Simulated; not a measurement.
# ReO6Sr2Zn, r2SCAN: a self-consistent calculation at fixed positions

Program: an electronic-structure code (development build), plane waves with its own PAW datasets. The cell is a slab in vacuum. It was generated, and needn't be a real material.

## Input

Lengths are in Å, energies in eV and positions fractional. Keys for the starting density, mixing and convergence are left out.

```yaml
crystal:
  lattice:
    - [5.52683, 0.0, 0.0]
    - [0.085118, 5.504422, 0.0]
    - [0.0, 0.0, 19.24397198]
  atoms:
    - { symbol: Re, position: [0.355979, 0.637997, 0.4565809] }
    - { symbol: O, position: [0.601441, 0.880563, 0.45584669] }
    - { symbol: O, position: [0.111764, 0.401344, 0.45518384] }
    - { symbol: O, position: [0.606304, 0.390187, 0.46793061] }
    - { symbol: O, position: [0.329039, 0.671675, 0.55062884] }
    - { symbol: O, position: [0.124108, 0.873401, 0.44169676] }
    - { symbol: O, position: [0.894275, 0.119022, 0.55830324] }
    - { symbol: Sr, position: [0.855737, 0.633656, 0.55285402] }
    - { symbol: Sr, position: [0.357307, 0.143511, 0.55157465] }
    - { symbol: Zn, position: [0.87101, 0.125473, 0.45457586] }
kpoints:
  mp_grid: { grid: [3, 3, 1], shift: [0.5, 0.5, 0.0] }
magnetization:
  spin_polarized: false
scf:
  occupations: { method: methfessel_paxton, width: 0.0323 }
  lower_state_search: "off"
hamiltonian:
  pseudopotentials: { kind: paw }
  xc: r2scan
efield:
  axis: 3
  dipole_correction: true
basis:
  ecutwfc: 500
```

## Result

- Free energy: -24731.2892 eV per cell, -2473.1289 eV per atom (its zero depends on the PAW datasets)
- Energy extrapolated to zero smearing: -24731.2882 eV per cell
- Valence electrons: 83
- k-points at the start of the run: 5
- Spin: not polarised

Electrons near each atom are the smooth valence density's integral over a sphere (radii in Å: Re 1.40, O 0.95, Sr 1.40, Zn 1.40). The spheres may overlap, only waves up to 11 Å⁻¹ are summed, and the values aren't ionic charges.

| Atom | Electrons |
|---|---|
| Re 1 | 14.70 |
| O 2 | 5.73 |
| O 3 | 5.74 |
| O 4 | 5.74 |
| O 5 | 5.77 |
| O 6 | 5.76 |
| O 7 | 5.60 |
| Sr 8 | 8.01 |
| Sr 9 | 8.03 |
| Zn 10 | 11.71 |

Long-wave Fourier components of the smooth valence density, as its integral over the cell times exp(-iG·r), in electrons:

| h k l | d, Å | Re | Im |
|---|---|---|---|
| 0 0 1 | 19.244 | -78.2 | -3.74 |
| 0 0 2 | 9.622 | 64.9 | 7.47 |
| 0 0 3 | 6.415 | -45.8 | -11.0 |
| 1 0 0 | 5.526 | 1.10 | -3.84 |
| 0 1 0 | 5.504 | 0.14 | 3.35 |
| 1 0 1 | 5.311 | -1.70 | 3.84 |
| 1 0 -1 | 5.311 | 0.26 | 3.23 |
| 0 1 1 | 5.292 | 1.28 | -2.88 |
| 0 1 -1 | 5.292 | -0.99 | -3.24 |
| 0 0 4 | 4.811 | 24.5 | 14.0 |
| 1 0 2 | 4.792 | 1.29 | -3.20 |
| 1 0 -2 | 4.792 | -1.90 | -2.15 |
| 0 1 2 | 4.778 | -2.81 | 1.93 |
| 0 1 -2 | 4.778 | 1.00 | 2.56 |

This state isn't known to be the ground state.
